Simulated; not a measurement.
# Be2As2O7, PBE with spin-orbit coupling: a self-consistent calculation at fixed positions

Program: an electronic-structure code (development build), plane waves with its own PAW datasets. The cell is a known structure type with other elements put in, at an estimated volume. It was generated, and needn't be a real material.

## Input

Lengths are in Å, energies in eV and positions fractional. Keys for the starting density, mixing and convergence are left out.

```yaml
crystal:
  lattice:
    - [3.217237, 4.186355, 0.0]
    - [3.217237, -4.186355, 0.0]
    - [0.917213, 0.0, -4.401971]
  atoms:
    - { symbol: Be, position: [0.30427, 0.69573, 0.5] }
    - { symbol: Be, position: [0.69573, 0.30427, 0.5] }
    - { symbol: As, position: [0.22491, 0.22491, 0.08914] }
    - { symbol: As, position: [0.77509, 0.77509, 0.91086] }
    - { symbol: O, position: [0.0, 0.0, 0.0] }
    - { symbol: O, position: [0.3843, 0.3843, 0.7828] }
    - { symbol: O, position: [0.6157, 0.6157, 0.2172] }
    - { symbol: O, position: [0.3885, 0.0803, 0.2753] }
    - { symbol: O, position: [0.9197, 0.6115, 0.7247] }
    - { symbol: O, position: [0.6115, 0.9197, 0.7247] }
    - { symbol: O, position: [0.0803, 0.3885, 0.2753] }
kpoints:
  mp_grid: { grid: [4, 4, 4], shift: [0.0, 0.0, 0.5] }
magnetization:
  noncollinear: true
  spin_orbit: true
scf:
  occupations: { method: fermi_dirac }
hamiltonian:
  pseudopotentials: { kind: paw_fr }
  xc: pbe
basis:
  ecutwfc: 420
```

## Result

- Free energy: -13862.5924 eV per cell, -1260.2357 eV per atom (its zero depends on the PAW datasets)
- Energy extrapolated to zero smearing: -13862.5924 eV per cell
- Valence electrons: 76
- k-points at the start of the run: 20
- Spin: spinor wavefunctions, with every site's spin moment under 0.01 μB

Electrons near each atom are the smooth valence density's integral over a sphere (radii in Å: Be 1.31, As 1.40, O 0.95). The spheres may overlap, only waves up to 11 Å⁻¹ are summed, and the values aren't ionic charges.

| Atom | Electrons |
|---|---|
| Be 1 | 1.36 |
| Be 2 | 1.36 |
| As 3 | 19.21 |
| As 4 | 19.21 |
| O 5 | 6.26 |
| O 6 | 6.00 |
| O 7 | 6.00 |
| O 8 | 5.97 |
| O 9 | 5.97 |
| O 10 | 5.97 |
| O 11 | 5.97 |

Long-wave Fourier components of the smooth valence density, as its integral over the cell times exp(-iG·r), in electrons:

| h k l | d, Å | Re | Im |
|---|---|---|---|
| 0 1 0 | 5.034 | 1.64 | 0.00 |
| 1 0 0 | 5.034 | 1.64 | 0.00 |
| 0 0 1 | 4.402 | 22.4 | 0.00 |
| 1 -1 0 | 4.186 | 30.2 | 0.00 |
| 0 1 1 | 3.619 | -9.46 | 0.00 |
| 1 0 1 | 3.619 | -9.46 | 0.00 |
| 1 1 0 | 3.150 | -31.1 | 0.00 |
| 0 1 -1 | 3.075 | 20.5 | 0.00 |
| 1 0 -1 | 3.075 | 20.5 | 0.00 |
| 1 -1 1 | 3.034 | 24.6 | 0.00 |
| 1 -1 -1 | 3.034 | 24.6 | 0.00 |
| 1 1 1 | 2.852 | -23.5 | 0.00 |
| 1 -2 0 | 2.552 | -0.45 | 0.00 |
| 2 -1 0 | 2.552 | -0.45 | 0.00 |

This state isn't known to be the ground state.
